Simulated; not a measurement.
# Cu2Bi4O8, a composed functional: a self-consistent calculation at fixed positions

Program: an electronic-structure code (development build), plane waves with its own PAW datasets. The cell is disordered. It was generated, and needn't be a real material.

## Input

Lengths are in Å, energies in eV and positions fractional. Keys for the starting density, mixing and convergence are left out.

```yaml
crystal:
  lattice:
    - [5.768941, -0.692335, -0.017254]
    - [1.06236, 6.758442, 1.02672]
    - [1.207988, 0.545235, 5.886156]
  atoms:
    - { symbol: Cu, position: [0.337169, 0.438366, 0.342678] }
    - { symbol: Cu, position: [0.174769, 0.664465, 0.916946] }
    - { symbol: Bi, position: [0.598412, 0.786142, 0.401269] }
    - { symbol: Bi, position: [0.081537, 0.057984, 0.01991] }
    - { symbol: Bi, position: [0.514761, 0.347958, 0.829852] }
    - { symbol: Bi, position: [0.658858, 0.89843, 0.85558] }
    - { symbol: O, position: [0.058876, 0.631047, 0.557959] }
    - { symbol: O, position: [0.694591, 0.200111, 0.494811] }
    - { symbol: O, position: [0.335238, 0.092249, 0.314419] }
    - { symbol: O, position: [0.836739, 0.465447, 0.47279] }
    - { symbol: O, position: [0.047147, 0.928536, 0.468432] }
    - { symbol: O, position: [0.673079, 0.158237, 0.190609] }
    - { symbol: O, position: [0.942332, 0.410759, 0.841716] }
    - { symbol: O, position: [0.98383, 0.303745, 0.266603] }
kpoints:
  mp_grid: { grid: [3, 3, 3], shift: [0.0, 0.5, 0.5] }
magnetization:
  spin_polarized: false
scf:
  occupations: { method: gaussian, width: 0.0197 }
  lower_state_search: "off"
hamiltonian:
  pseudopotentials: { kind: paw }
  xc: { exchange: { rpbe: 0.77, rpw86: 0.23 }, correlation: pbe }
basis:
  ecutwfc: 420
```

## Result

- Free energy: -67516.4889 eV per cell, -4822.6064 eV per atom (its zero depends on the PAW datasets)
- Energy extrapolated to zero smearing: -67516.4884 eV per cell
- Valence electrons: 146
- k-points at the start of the run: 14
- Spin: not polarised

Electrons near each atom are the smooth valence density's integral over a sphere (radii in Å: Cu 1.40, Bi 1.40, O 0.95). The spheres may overlap, only waves up to 11 Å⁻¹ are summed, and the values aren't ionic charges.

| Atom | Electrons |
|---|---|
| Cu 1 | 17.95 |
| Cu 2 | 18.03 |
| Bi 3 | 12.61 |
| Bi 4 | 12.61 |
| Bi 5 | 12.63 |
| Bi 6 | 12.74 |
| O 7 | 5.26 |
| O 8 | 5.33 |
| O 9 | 5.35 |
| O 10 | 5.31 |
| O 11 | 5.31 |
| O 12 | 5.38 |
| O 13 | 5.35 |
| O 14 | 5.28 |

Long-wave Fourier components of the smooth valence density, as its integral over the cell times exp(-iG·r), in electrons:

| h k l | d, Å | Re | Im |
|---|---|---|---|
| 0 1 0 | 6.672 | -9.26 | -2.52 |
| 0 0 1 | 5.722 | 1.78 | -5.59 |
| 1 0 0 | 5.709 | -2.36 | -9.04 |
| 0 1 1 | 5.045 | -3.55 | -1.27 |
| 1 0 1 | 4.470 | 1.84 | -5.94 |
| 1 -1 0 | 4.368 | -4.56 | 11.9 |
| 1 1 0 | 4.308 | 6.36 | 23.7 |
| 1 1 1 | 4.098 | 1.90 | 7.04 |
| 0 1 -1 | 3.871 | 23.9 | 5.00 |
| 1 0 -1 | 3.717 | 18.3 | -15.2 |
| 1 -1 -1 | 3.527 | -18.0 | 16.2 |
| 1 -1 1 | 3.420 | 3.04 | -15.6 |
| 0 2 0 | 3.336 | 3.39 | 8.63 |
| 0 2 1 | 3.280 | -4.79 | -18.8 |

This state isn't known to be the ground state.
